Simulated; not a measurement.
# SnCoS4Cu2, r2SCAN +U: a self-consistent calculation at fixed positions

Program: an electronic-structure code (development build), plane waves with its own PAW datasets. The cell matches entry 1533607 of the Crystallography Open Database, at 0.988 times its volume per atom.

## Input

Lengths are in Å, energies in eV and positions fractional. Keys for the starting density, mixing and convergence are left out.

```yaml
crystal:
  lattice:
    - [-2.68649742, 2.68649742, 5.37189946]
    - [2.68649742, -2.68649742, 5.37189946]
    - [2.68649742, 2.68649742, -5.37189946]
  atoms:
    - { symbol: Sn, position: [0.5, 0.5, 0.0] }
    - { symbol: Co, position: [0.0, 0.0, 0.0] }
    - { symbol: S, position: [0.3753, 0.3753, 0.4842] }
    - { symbol: S, position: [0.6247, 0.1089, 0.0] }
    - { symbol: S, position: [0.8911, 0.8911, 0.5158] }
    - { symbol: S, position: [0.1089, 0.6247, 0.0] }
    - { symbol: Cu, position: [0.75, 0.25, 0.5] }
    - { symbol: Cu, position: [0.25, 0.75, 0.5] }
kpoints:
  mp_grid: { grid: [4, 4, 5], shift: [0.0, 0.0, 0.0] }
magnetization:
  spin_polarized: true
scf:
  occupations: { method: fermi_dirac, width: 0.0311 }
hamiltonian:
  pseudopotentials: { kind: paw }
  xc: r2scan
  hubbard:
    projectors: all-electron-ortho-atomic
    sites:
      - { species: Co, l: d, u_eff: 6.74 }
      - { species: Cu, l: d, u_eff: 6.49 }
basis:
  ecutwfc: 500
```

## Result

- Free energy: -28057.1530 eV per cell, -3507.1441 eV per atom (its zero depends on the PAW datasets)
- Energy extrapolated to zero smearing: -28057.1530 eV per cell
- Valence electrons: 93
- k-points at the start of the run: 27
- Spin: collinear
- Total spin moment of the cell: about 3.0 μB

Electrons near each atom are the smooth valence density's integral over a sphere (radii in Å: Sn 1.40, Co 1.39, S 1.32, Cu 1.40). The spheres may overlap, only waves up to 11 Å⁻¹ are summed, and the values aren't ionic charges. The spin moments are the program's own, from other spheres that don't overlap.

| Atom | Electrons | Spin moment, μB |
|---|---|---|
| Sn 1 | 12.37 | 0.01 |
| Co 2 | 16.34 | 2.67 |
| S 3 | 5.52 | 0.02 |
| S 4 | 5.52 | 0.02 |
| S 5 | 5.52 | 0.02 |
| S 6 | 5.52 | 0.02 |
| Cu 7 | 18.92 | 0.01 |
| Cu 8 | 18.92 | 0.01 |

Long-wave Fourier components of the smooth valence density, as its integral over the cell times exp(-iG·r), in electrons:

| h k l | d, Å | Re | Im |
|---|---|---|---|
| 1 1 -1 | 5.372 | -10.2 | 0.00 |
| 0 1 0 | 4.806 | 4.49 | 0.00 |
| 0 1 -1 | 4.806 | 4.49 | 0.00 |
| 1 0 0 | 4.806 | 4.49 | 0.00 |
| 1 0 -1 | 4.806 | 4.49 | 0.00 |
| 0 0 1 | 3.799 | -8.81 | 0.00 |
| 1 -1 0 | 3.799 | -8.81 | 0.00 |
| 0 2 -1 | 3.102 | 50.6 | -11.1 |
| 1 1 0 | 3.102 | 50.6 | 11.1 |
| 1 1 -2 | 3.102 | 50.6 | 11.1 |
| 2 0 -1 | 3.102 | 50.6 | -11.1 |
| 1 2 -2 | 2.980 | 3.99 | 0.00 |
| 1 2 -1 | 2.980 | 3.99 | 0.00 |
| 2 1 -2 | 2.980 | 3.99 | 0.00 |

This state isn't known to be the ground state.
